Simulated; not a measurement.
# O6B2Gd2, PBE: a self-consistent calculation at fixed positions

Program: an electronic-structure code (development build), plane waves with its own PAW datasets. The cell is strained, with displaced atoms. It was generated, and needn't be a real material.

## Input

Lengths are in Å, energies in eV and positions fractional. Keys for the starting density, mixing and convergence are left out.

```yaml
crystal:
  lattice:
    - [2.090174, 3.624632, 0.004855]
    - [-2.102351, 3.631662, 0.000407]
    - [0.009286, 0.006342, 8.764098]
  atoms:
    - { symbol: O, position: [0.189367, 0.131841, 0.255409] }
    - { symbol: O, position: [0.840828, 0.282362, 0.75287] }
    - { symbol: O, position: [0.709566, 0.188553, 0.247194] }
    - { symbol: O, position: [0.831509, 0.845346, 0.764901] }
    - { symbol: O, position: [0.161332, 0.688656, 0.264724] }
    - { symbol: O, position: [0.276653, 0.830748, 0.740898] }
    - { symbol: B, position: [0.341255, 0.306673, 0.263105] }
    - { symbol: B, position: [0.668175, 0.668843, 0.736076] }
    - { symbol: Gd, position: [0.992088, 0.024683, 0.983021] }
    - { symbol: Gd, position: [0.998232, 0.016407, 0.507021] }
kpoints:
  mp_grid: { grid: [5, 5, 2], shift: [0.0, 0.0, 0.5] }
magnetization:
  spin_polarized: false
scf:
  occupations: { method: fermi_dirac }
  lower_state_search: "off"
hamiltonian:
  pseudopotentials: { kind: paw }
  xc: pbe
basis:
  ecutwfc: 420
```

## Result

- Free energy: -22362.7176 eV per cell, -2236.2718 eV per atom (its zero depends on the PAW datasets)
- Energy extrapolated to zero smearing: -22361.9033 eV per cell
- Valence electrons: 78
- k-points at the start of the run: 25
- Spin: not polarised

Electrons near each atom are the smooth valence density's integral over a sphere (radii in Å: O 0.95, B 1.15, Gd 1.40). The spheres may overlap, only waves up to 11 Å⁻¹ are summed, and the values aren't ionic charges.

| Atom | Electrons |
|---|---|
| O 1 | 6.03 |
| O 2 | 5.86 |
| O 3 | 5.80 |
| O 4 | 6.00 |
| O 5 | 5.76 |
| O 6 | 5.83 |
| B 7 | 6.36 |
| B 8 | 5.64 |
| Gd 9 | 15.89 |
| Gd 10 | 15.87 |

Long-wave Fourier components of the smooth valence density, as the integral over the cell of the density times exp(-iG·r), in electrons:

| h k l | d, Å | Re | Im |
|---|---|---|---|
| 0 0 1 | 8.764 | -0.87 | 2.45 |
| 0 0 2 | 4.382 | -9.17 | 3.38 |
| 0 1 0 | 3.635 | 30.3 | -3.31 |
| 1 1 0 | 3.628 | 32.3 | -2.12 |
| 1 0 0 | 3.625 | 30.1 | 0.40 |
| 0 1 -1 | 3.359 | 9.52 | -3.23 |
| 0 1 1 | 3.357 | -9.16 | 1.37 |
| 1 1 1 | 3.354 | 6.59 | 2.56 |
| 1 0 1 | 3.353 | -9.80 | 4.63 |
| 1 1 -1 | 3.350 | -7.37 | -2.08 |
| 1 0 -1 | 3.347 | 9.89 | -1.02 |
| 0 0 3 | 2.921 | 0.82 | 4.65 |
| 0 1 -2 | 2.799 | 14.3 | -3.44 |
| 1 0 2 | 2.797 | 14.5 | 3.26 |

This state isn't known to be the ground state. Spin polarisation was switched off, and a magnetic state may lie much lower.
